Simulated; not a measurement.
# O4Zr2, a composed functional: a self-consistent calculation at fixed positions

Program: an electronic-structure code (development build), plane waves with its own PAW datasets. The cell matches entry 1525705 of the Crystallography Open Database, at 1.000 times its volume per atom.

## Input

Lengths are in Å, energies in eV and positions fractional. Keys for the starting density, mixing and convergence are left out.

```yaml
crystal:
  lattice:
    - [3.5781, 0.0, 0.0]
    - [0.0, 3.5781, 0.0]
    - [0.0, 0.0, 5.1623]
  atoms:
    - { symbol: O, position: [0.0, 0.5, 0.0484] }
    - { symbol: O, position: [0.0, 0.5, 0.5484] }
    - { symbol: O, position: [0.5, 0.0, 0.4516] }
    - { symbol: O, position: [0.5, 0.0, 0.9516] }
    - { symbol: Zr, position: [0.0, 0.0, 0.0] }
    - { symbol: Zr, position: [0.5, 0.5, 0.5] }
kpoints:
  mp_grid: { grid: [5, 5, 4], shift: [0.5, 0.5, 0.0] }
magnetization:
  spin_polarized: false
scf:
  occupations: { method: gaussian, width: 0.1097 }
  lower_state_search: "off"
hamiltonian:
  pseudopotentials: { kind: paw }
  xc:
    exchange: { pbe: { weight: 1.0, kappa: 0.928, mu: 0.2443 } }
    correlation: lyp
basis:
  ecutwfc: 420
```

## Result

- Free energy: -10682.4360 eV per cell, -1780.4060 eV per atom (its zero depends on the PAW datasets)
- Energy extrapolated to zero smearing: -10682.4360 eV per cell
- Valence electrons: 48
- k-points at the start of the run: 18
- Spin: not polarised

Electrons near each atom are the smooth valence density's integral over a sphere (radii in Å: O 0.95, Zr 1.40). The spheres may overlap, only waves up to 11 Å⁻¹ are summed, and the values aren't ionic charges.

| Atom | Electrons |
|---|---|
| O 1 | 6.05 |
| O 2 | 6.05 |
| O 3 | 6.05 |
| O 4 | 6.05 |
| Zr 5 | 12.01 |
| Zr 6 | 12.01 |

Long-wave Fourier components of the smooth valence density, as its integral over the cell times exp(-iG·r), in electrons:

| h k l | d, Å | Re | Im |
|---|---|---|---|
| 0 1 1 | 2.941 | 11.6 | 0.00 |
| 0 1 -1 | 2.941 | 11.6 | 0.00 |
| 1 0 1 | 2.941 | 11.6 | 0.00 |
| 1 0 -1 | 2.941 | 11.6 | 0.00 |
| 0 0 2 | 2.581 | 23.9 | 0.00 |
| 1 1 0 | 2.530 | -6.73 | 0.00 |
| 1 -1 0 | 2.530 | -6.73 | 0.00 |
| 0 1 2 | 2.093 | 0.00 | 7.63 |
| 0 1 -2 | 2.093 | 0.00 | -7.63 |
| 1 0 2 | 2.093 | 0.00 | -7.63 |
| 1 0 -2 | 2.093 | 0.00 | 7.63 |
| 1 1 2 | 1.807 | -3.55 | 0.00 |
| 1 1 -2 | 1.807 | -3.55 | 0.00 |
| 1 -1 2 | 1.807 | -3.55 | 0.00 |

This state isn't known to be the ground state.
